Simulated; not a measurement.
# Be2, r2SCAN: a self-consistent calculation at fixed positions

Program: an electronic-structure code (development build), plane waves with its own PAW datasets. The cell is a slab in vacuum. It was generated, and needn't be a real material.

## Input

Lengths are in Å, energies in eV and positions fractional. Keys for the starting density, mixing and convergence are left out.

```yaml
crystal:
  lattice:
    - [2.350261, 0.0, 0.0]
    - [-0.044294, -3.7131, 0.0]
    - [0.0, 0.0, 10.815483]
  atoms:
    - { symbol: Be, position: [0.034715, 0.27309, 0.119838] }
    - { symbol: Be, position: [0.479525, 0.737528, 0.055532] }
kpoints:
  mp_grid: { grid: [8, 5, 1], shift: [0.0, 0.5, 0.0] }
magnetization:
  spin_polarized: false
scf:
  occupations: { method: fermi_dirac, width: 0.0288 }
  lower_state_search: "off"
hamiltonian:
  pseudopotentials: { kind: paw }
  xc: r2scan
basis:
  ecutwfc: 500
```

## Result

- Free energy: -184.3752 eV per cell, -92.1876 eV per atom (its zero depends on the PAW datasets)
- Energy extrapolated to zero smearing: -184.3735 eV per cell
- Valence electrons: 4
- k-points at the start of the run: 21
- Spin: not polarised

Electrons near each atom are the smooth valence density's integral over a sphere (radii in Å: Be 1.31). The spheres may overlap, only waves up to 11 Å⁻¹ are summed, and the values aren't ionic charges.

| Atom | Electrons |
|---|---|
| Be 1 | 1.67 |
| Be 2 | 1.67 |

Long-wave Fourier components of the smooth valence density, as its integral over the cell times exp(-iG·r), in electrons:

| h k l | d, Å | Re | Im |
|---|---|---|---|
| 0 0 1 | 10.816 | 3.03 | -1.86 |
| 0 0 2 | 5.408 | 1.15 | -2.26 |
| 0 1 0 | 3.713 | -0.21 | 0.01 |
| 0 0 3 | 3.605 | -0.12 | -1.51 |
| 0 1 1 | 3.512 | -0.34 | 0.22 |
| 0 1 2 | 3.061 | -0.20 | 0.42 |
| 0 1 -2 | 3.061 | 0.07 | 0.14 |
| 0 0 4 | 2.704 | -0.47 | -0.64 |
| 0 1 3 | 2.587 | 0.05 | 0.39 |
| 0 1 -3 | 2.587 | -0.01 | 0.18 |
| 1 0 0 | 2.350 | 0.00 | -0.04 |
| 1 0 -1 | 2.296 | 0.03 | -0.06 |
| 0 1 4 | 2.186 | 0.17 | 0.21 |
| 0 1 -4 | 2.186 | -0.08 | 0.11 |

This state isn't known to be the ground state.
